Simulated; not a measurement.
# Pt4Zn4, a composed functional: a self-consistent calculation at fixed positions

Program: an electronic-structure code (development build), plane waves with its own PAW datasets. The cell is disordered. It was generated, and needn't be a real material.

## Input

Lengths are in Å, energies in eV and positions fractional. Keys for the starting density, mixing and convergence are left out.

```yaml
crystal:
  lattice:
    - [5.500846, 0.087005, -0.673314]
    - [0.343895, 4.6229, 0.446274]
    - [-0.153799, 0.286798, 5.140526]
  atoms:
    - { symbol: Pt, position: [0.995438, 0.43161, 0.045371] }
    - { symbol: Pt, position: [0.432237, 0.49094, 0.315395] }
    - { symbol: Pt, position: [0.297091, 0.021589, 0.957456] }
    - { symbol: Pt, position: [0.984729, 0.293329, 0.542062] }
    - { symbol: Zn, position: [0.647854, 0.22633, 0.79347] }
    - { symbol: Zn, position: [0.621888, 0.965664, 0.370893] }
    - { symbol: Zn, position: [0.299472, 0.58383, 0.746816] }
    - { symbol: Zn, position: [0.041779, 0.852143, 0.301031] }
kpoints:
  mp_grid: { grid: [4, 4, 4], shift: [0.0, 0.0, 0.5] }
magnetization:
  spin_polarized: false
scf:
  occupations: { method: cold, width: 0.0226 }
  lower_state_search: "off"
hamiltonian:
  pseudopotentials: { kind: paw }
  xc:
    exchange: { pbe: { weight: 1.0, kappa: 1.199, mu: 0.1449 } }
    correlation: lyp
basis:
  ecutwfc: 420
```

## Result

- Free energy: -62724.2511 eV per cell, -7840.5314 eV per atom (its zero depends on the PAW datasets)
- Energy extrapolated to zero smearing: -62724.2512 eV per cell
- Valence electrons: 120
- k-points at the start of the run: 32
- Spin: not polarised

Electrons near each atom are the smooth valence density's integral over a sphere (radii in Å: Pt 1.40, Zn 1.40). The spheres may overlap, only waves up to 11 Å⁻¹ are summed, and the values aren't ionic charges.

| Atom | Electrons |
|---|---|
| Pt 1 | 17.20 |
| Pt 2 | 17.09 |
| Pt 3 | 17.25 |
| Pt 4 | 17.17 |
| Zn 5 | 11.67 |
| Zn 6 | 11.45 |
| Zn 7 | 11.75 |
| Zn 8 | 11.60 |

Long-wave Fourier components of the smooth valence density, as its integral over the cell times exp(-iG·r), in electrons:

| h k l | d, Å | Re | Im |
|---|---|---|---|
| 1 0 0 | 5.451 | 5.15 | -16.0 |
| 0 0 1 | 5.025 | 0.53 | -7.00 |
| 0 1 0 | 4.581 | -8.35 | -17.2 |
| 1 0 -1 | 4.039 | -0.85 | -10.2 |
| 0 1 1 | 3.698 | 16.2 | -2.08 |
| 1 1 0 | 3.698 | 5.14 | -0.50 |
| 1 0 1 | 3.426 | 3.51 | -13.9 |
| 1 -1 0 | 3.344 | -17.5 | 11.9 |
| 0 1 -1 | 3.141 | -11.6 | 0.81 |
| 1 -1 -1 | 3.116 | -10.1 | -4.95 |
| 1 1 1 | 3.007 | -6.12 | -5.90 |
| 1 1 -1 | 2.950 | -16.6 | -12.1 |
| 2 0 0 | 2.726 | 16.3 | 0.49 |
| 2 0 -1 | 2.579 | -10.5 | 28.1 |

This state isn't known to be the ground state.
